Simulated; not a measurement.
# H8Y4Rb2Cu2, PBE: a self-consistent calculation at fixed positions

Program: an electronic-structure code (development build), plane waves with its own PAW datasets. The cell is a known structure type with other elements put in, then strained and with its atoms displaced. It was generated, and needn't be a real material.

## Input

Lengths are in Å, energies in eV and positions fractional. Keys for the starting density, mixing and convergence are left out.

```yaml
crystal:
  lattice:
    - [3.599651, 0.018205, -0.038132]
    - [1.769053, -6.034264, 0.006121]
    - [0.132028, 0.051592, -12.565211]
  atoms:
    - { symbol: H, position: [0.249106, 0.470714, 0.403146] }
    - { symbol: H, position: [0.749352, 0.506001, 0.893218] }
    - { symbol: H, position: [0.709495, 0.532344, 0.614237] }
    - { symbol: H, position: [0.25646, 0.468306, 0.095732] }
    - { symbol: "Y", position: [0.376032, 0.292273, 0.936417] }
    - { symbol: "Y", position: [0.614415, 0.751784, 0.454833] }
    - { symbol: "Y", position: [0.559419, 0.717198, 0.065733] }
    - { symbol: "Y", position: [0.399324, 0.28092, 0.564358] }
    - { symbol: H, position: [0.027585, 0.989498, 0.992662] }
    - { symbol: H, position: [0.023419, 0.961843, 0.503686] }
    - { symbol: Rb, position: [0.141853, 0.767633, 0.759451] }
    - { symbol: Rb, position: [0.940552, 0.207095, 0.259133] }
    - { symbol: H, position: [0.440415, 0.15878, 0.739728] }
    - { symbol: H, position: [0.529989, 0.83783, 0.257056] }
    - { symbol: Cu, position: [0.822583, 0.338227, 0.753993] }
    - { symbol: Cu, position: [0.088524, 0.701432, 0.24821] }
kpoints:
  mp_grid: { grid: [5, 3, 2], shift: [0.5, 0.5, 0.5] }
magnetization:
  spin_polarized: false
scf:
  occupations: { method: fermi_dirac }
  lower_state_search: "off"
hamiltonian:
  pseudopotentials: { kind: paw }
  xc: pbe
basis:
  ecutwfc: 420
```

## Result

- Free energy: -35307.5136 eV per cell, -2206.7196 eV per atom (its zero depends on the PAW datasets)
- Energy extrapolated to zero smearing: -35307.3809 eV per cell
- Valence electrons: 108
- k-points at the start of the run: 15
- Spin: not polarised

Electrons near each atom are the smooth valence density's integral over a sphere (radii in Å: H 0.66, Y 1.40, Rb 1.40, Cu 1.40). The spheres may overlap, only waves up to 11 Å⁻¹ are summed, and the values aren't ionic charges.

| Atom | Electrons |
|---|---|
| H 1 | 0.60 |
| H 2 | 0.64 |
| H 3 | 0.62 |
| H 4 | 0.64 |
| Y 5 | 8.89 |
| Y 6 | 8.85 |
| Y 7 | 8.87 |
| Y 8 | 8.88 |
| H 9 | 0.59 |
| H 10 | 0.62 |
| Rb 11 | 7.52 |
| Rb 12 | 7.51 |
| H 13 | 0.59 |
| H 14 | 0.60 |
| Cu 15 | 18.46 |
| Cu 16 | 18.39 |

Long-wave Fourier components of the smooth valence density, as its integral over the cell times exp(-iG·r), in electrons:

| h k l | d, Å | Re | Im |
|---|---|---|---|
| 0 0 1 | 12.563 | 0.18 | 1.25 |
| 0 0 2 | 6.281 | -22.8 | 0.31 |
| 0 1 0 | 6.043 | -18.6 | 2.50 |
| 0 1 -1 | 5.463 | -34.1 | 5.76 |
| 0 1 1 | 5.428 | 28.7 | -5.96 |
| 0 1 -2 | 4.373 | 5.64 | -1.31 |
| 0 1 2 | 4.337 | 10.1 | 0.19 |
| 0 0 3 | 4.188 | -3.72 | 1.20 |
| 1 0 0 | 3.459 | 8.24 | 1.55 |
| 0 1 -3 | 3.455 | -0.70 | -6.50 |
| 1 1 0 | 3.440 | 9.00 | 0.81 |
| 0 1 3 | 3.429 | 1.18 | -0.38 |
| 1 0 1 | 3.354 | -12.6 | -10.2 |
| 1 1 1 | 3.333 | 17.5 | 3.73 |

This state isn't known to be the ground state.
